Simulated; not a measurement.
# AuDy2Si4Al6, PBE: a self-consistent calculation at fixed positions

Program: an electronic-structure code (development build), plane waves with its own PAW datasets. The cell matches entry 4312600 of the Crystallography Open Database, at 0.973 times its volume per atom.

## Input

Lengths are in Å, energies in eV and positions fractional. Keys for the starting density, mixing and convergence are left out.

```yaml
crystal:
  lattice:
    - [4.151398, 0.0, 0.0]
    - [-2.075699, 3.595223, 0.0]
    - [-2.075699, 1.198408, 16.607841]
  atoms:
    - { symbol: Au, position: [0.0, 0.0, 0.0] }
    - { symbol: Dy, position: [0.43427, 0.56573, 0.30291] }
    - { symbol: Dy, position: [0.56573, 0.43427, 0.69709] }
    - { symbol: Si, position: [0.135, 0.865, 0.405] }
    - { symbol: Si, position: [0.865, 0.135, 0.595] }
    - { symbol: Si, position: [0.73423, 0.26577, 0.20259] }
    - { symbol: Si, position: [0.26577, 0.73423, 0.79741] }
    - { symbol: Al, position: [0.68283, 0.31717, 0.04839] }
    - { symbol: Al, position: [0.31717, 0.68283, 0.95161] }
    - { symbol: Al, position: [0.0517, 0.9483, 0.1551] }
    - { symbol: Al, position: [0.9483, 0.0517, 0.8449] }
    - { symbol: Al, position: [0.81459, 0.18541, 0.44367] }
    - { symbol: Al, position: [0.18541, 0.81459, 0.55633] }
kpoints:
  mp_grid: { grid: [5, 5, 1], shift: [0.5, 0.5, 0.5] }
magnetization:
  spin_polarized: false
scf:
  occupations: { method: fermi_dirac }
  lower_state_search: "off"
hamiltonian:
  pseudopotentials: { kind: paw }
  xc: pbe
basis:
  ecutwfc: 420
```

## Result

- Free energy: -40126.3028 eV per cell, -3086.6387 eV per atom (its zero depends on the PAW datasets)
- Energy extrapolated to zero smearing: -40125.4981 eV per cell
- Valence electrons: 93
- k-points at the start of the run: 9
- Spin: not polarised

Electrons near each atom are the smooth valence density's integral over a sphere (radii in Å: Au 1.40, Dy 1.40, Si 1.40, Al 1.40). The spheres may overlap, only waves up to 11 Å⁻¹ are summed, and the values aren't ionic charges.

| Atom | Electrons |
|---|---|
| Au 1 | 18.34 |
| Dy 2 | 17.97 |
| Dy 3 | 17.97 |
| Si 4 | 3.57 |
| Si 5 | 3.57 |
| Si 6 | 3.51 |
| Si 7 | 3.51 |
| Al 8 | 2.36 |
| Al 9 | 2.36 |
| Al 10 | 2.19 |
| Al 11 | 2.19 |
| Al 12 | 2.24 |
| Al 13 | 2.24 |

Long-wave Fourier components of the smooth valence density, as its integral over the cell times exp(-iG·r), in electrons:

| h k l | d, Å | Re | Im |
|---|---|---|---|
| 0 0 1 | 16.608 | 5.04 | 0.00 |
| 0 0 2 | 8.304 | -8.73 | 0.00 |
| 0 0 3 | 5.536 | 38.7 | 0.00 |
| 0 0 4 | 4.152 | 19.8 | 0.00 |
| 0 1 0 | 3.586 | -8.96 | 0.00 |
| 1 0 0 | 3.586 | -8.96 | 0.00 |
| 1 -1 -1 | 3.586 | -8.93 | 0.00 |
| 1 0 -1 | 3.558 | 27.7 | 0.00 |
| 0 1 1 | 3.558 | 27.7 | 0.00 |
| 1 -1 0 | 3.558 | 27.7 | 0.00 |
| 1 0 1 | 3.454 | 10.8 | 0.00 |
| 0 1 -1 | 3.454 | 10.8 | 0.00 |
| 1 -1 -2 | 3.454 | 10.9 | 0.00 |
| 1 0 -2 | 3.382 | 22.9 | 0.00 |

This state isn't known to be the ground state.
